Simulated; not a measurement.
# Pd4As3Se4, r2SCAN: a self-consistent calculation at fixed positions

Program: an electronic-structure code (development build), plane waves with its own PAW datasets. The cell is a crystal's, with a point defect. It was generated, and needn't be a real material.

## Input

Lengths are in Å, energies in eV and positions fractional. Keys for the starting density, mixing and convergence are left out.

```yaml
crystal:
  lattice:
    - [6.117621, 0.026156, -0.05899]
    - [0.026156, 6.170365, 0.014864]
    - [-0.05899, 0.014864, 6.123881]
  atoms:
    - { symbol: Pd, position: [0.000648, 0.990186, 0.991544] }
    - { symbol: Pd, position: [0.506691, 0.002647, 0.490824] }
    - { symbol: Pd, position: [0.498353, 0.503463, 0.012323] }
    - { symbol: Pd, position: [0.998293, 0.48937, 0.507192] }
    - { symbol: As, position: [0.610768, 0.610366, 0.606517] }
    - { symbol: As, position: [0.887547, 0.377642, 0.115655] }
    - { symbol: As, position: [0.115369, 0.886097, 0.391492] }
    - { symbol: Se, position: [0.381873, 0.379657, 0.383302] }
    - { symbol: Se, position: [0.109479, 0.615683, 0.887209] }
    - { symbol: Se, position: [0.891254, 0.113783, 0.616559] }
    - { symbol: Se, position: [0.614871, 0.889875, 0.113712] }
kpoints:
  mp_grid: { grid: [3, 3, 3], shift: [0.0, 0.0, 0.5] }
magnetization:
  spin_polarized: false
scf:
  occupations: { method: fermi_dirac }
  lower_state_search: "off"
hamiltonian:
  pseudopotentials: { kind: paw }
  xc: r2scan
basis:
  ecutwfc: 500
```

## Result

- Free energy: -64451.9889 eV per cell, -5859.2717 eV per atom (its zero depends on the PAW datasets)
- Energy extrapolated to zero smearing: -64451.9059 eV per cell
- Valence electrons: 181
- k-points at the start of the run: 14
- Spin: not polarised

Electrons near each atom are the smooth valence density's integral over a sphere (radii in Å: Pd 1.40, As 1.40, Se 1.40). The spheres may overlap, only waves up to 11 Å⁻¹ are summed, and the values aren't ionic charges.

| Atom | Electrons |
|---|---|
| Pd 1 | 17.34 |
| Pd 2 | 17.34 |
| Pd 3 | 17.30 |
| Pd 4 | 17.42 |
| As 5 | 13.97 |
| As 6 | 13.97 |
| As 7 | 13.98 |
| Se 8 | 15.14 |
| Se 9 | 15.12 |
| Se 10 | 15.16 |
| Se 11 | 14.94 |

Long-wave Fourier components of the smooth valence density, as its integral over the cell times exp(-iG·r), in electrons:

| h k l | d, Å | Re | Im |
|---|---|---|---|
| 0 1 0 | 6.170 | -9.01 | 7.52 |
| 0 0 1 | 6.123 | -10.4 | -9.71 |
| 1 0 0 | 6.117 | 10.7 | 8.77 |
| 1 0 -1 | 4.370 | 11.9 | -6.24 |
| 1 1 0 | 4.363 | 12.0 | 2.19 |
| 0 1 1 | 4.357 | -12.1 | 4.42 |
| 0 1 -1 | 4.335 | -0.56 | 15.1 |
| 1 -1 0 | 4.325 | 1.79 | 14.4 |
| 1 0 1 | 4.286 | 1.99 | 17.6 |
| 1 1 -1 | 3.570 | 21.1 | -7.01 |
| 1 -1 -1 | 3.562 | 19.6 | 7.58 |
| 1 1 1 | 3.536 | 21.4 | 10.8 |
| 1 -1 1 | 3.505 | 6.77 | 7.32 |
| 0 2 0 | 3.085 | 56.5 | 12.3 |

This state isn't known to be the ground state.
